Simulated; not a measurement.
# NGeNb3, PBE: a self-consistent calculation at fixed positions

Program: an electronic-structure code (development build), plane waves with its own PAW datasets. The cell is a known structure type with other elements put in, at an estimated volume. It was generated, and needn't be a real material.

## Input

Lengths are in Å, energies in eV and positions fractional. Keys for the starting density, mixing and convergence are left out.

```yaml
crystal:
  lattice:
    - [4.287483, 0.0, 0.0]
    - [0.0, 4.287483, 0.0]
    - [0.0, 0.0, 4.287483]
  atoms:
    - { symbol: "N", position: [0.5, 0.5, 0.5] }
    - { symbol: Ge, position: [0.0, 0.0, 0.0] }
    - { symbol: Nb, position: [0.0, 0.5, 0.5] }
    - { symbol: Nb, position: [0.5, 0.0, 0.5] }
    - { symbol: Nb, position: [0.5, 0.5, 0.0] }
kpoints:
  mp_grid: { grid: [4, 4, 4], shift: [0.5, 0.5, 0.5] }
magnetization:
  spin_polarized: false
scf:
  occupations: { method: fermi_dirac }
  lower_state_search: "off"
hamiltonian:
  pseudopotentials: { kind: paw }
  xc: pbe
basis:
  ecutwfc: 420
```

## Result

- Free energy: -18338.2983 eV per cell, -3667.6597 eV per atom (its zero depends on the PAW datasets)
- Energy extrapolated to zero smearing: -18338.2165 eV per cell
- Valence electrons: 58
- k-points at the start of the run: 4
- Spin: not polarised

Electrons near each atom are the smooth valence density's integral over a sphere (radii in Å: N 1.02, Ge 1.40, Nb 1.40). The spheres may overlap, only waves up to 11 Å⁻¹ are summed, and the values aren't ionic charges.

| Atom | Electrons |
|---|---|
| N 1 | 5.15 |
| Ge 2 | 12.95 |
| Nb 3 | 11.50 |
| Nb 4 | 11.50 |
| Nb 5 | 11.50 |

Long-wave Fourier components of the smooth valence density, as its integral over the cell times exp(-iG·r), in electrons:

| h k l | d, Å | Re | Im |
|---|---|---|---|
| 0 0 1 | 4.287 | -1.92 | 0.00 |
| 0 1 0 | 4.287 | -1.92 | 0.00 |
| 1 0 0 | 4.287 | -1.92 | 0.00 |
| 0 1 1 | 3.032 | 6.26 | 0.00 |
| 0 1 -1 | 3.032 | 6.26 | 0.00 |
| 1 0 1 | 3.032 | 6.26 | 0.00 |
| 1 0 -1 | 3.032 | 6.26 | 0.00 |
| 1 1 0 | 3.032 | 6.26 | 0.00 |
| 1 -1 0 | 3.032 | 6.26 | 0.00 |
| 1 1 1 | 2.475 | 21.6 | 0.00 |
| 1 1 -1 | 2.475 | 21.6 | 0.00 |
| 1 -1 1 | 2.475 | 21.6 | 0.00 |
| 1 -1 -1 | 2.475 | 21.6 | 0.00 |
| 0 0 2 | 2.144 | 22.7 | 0.00 |

This state isn't known to be the ground state.
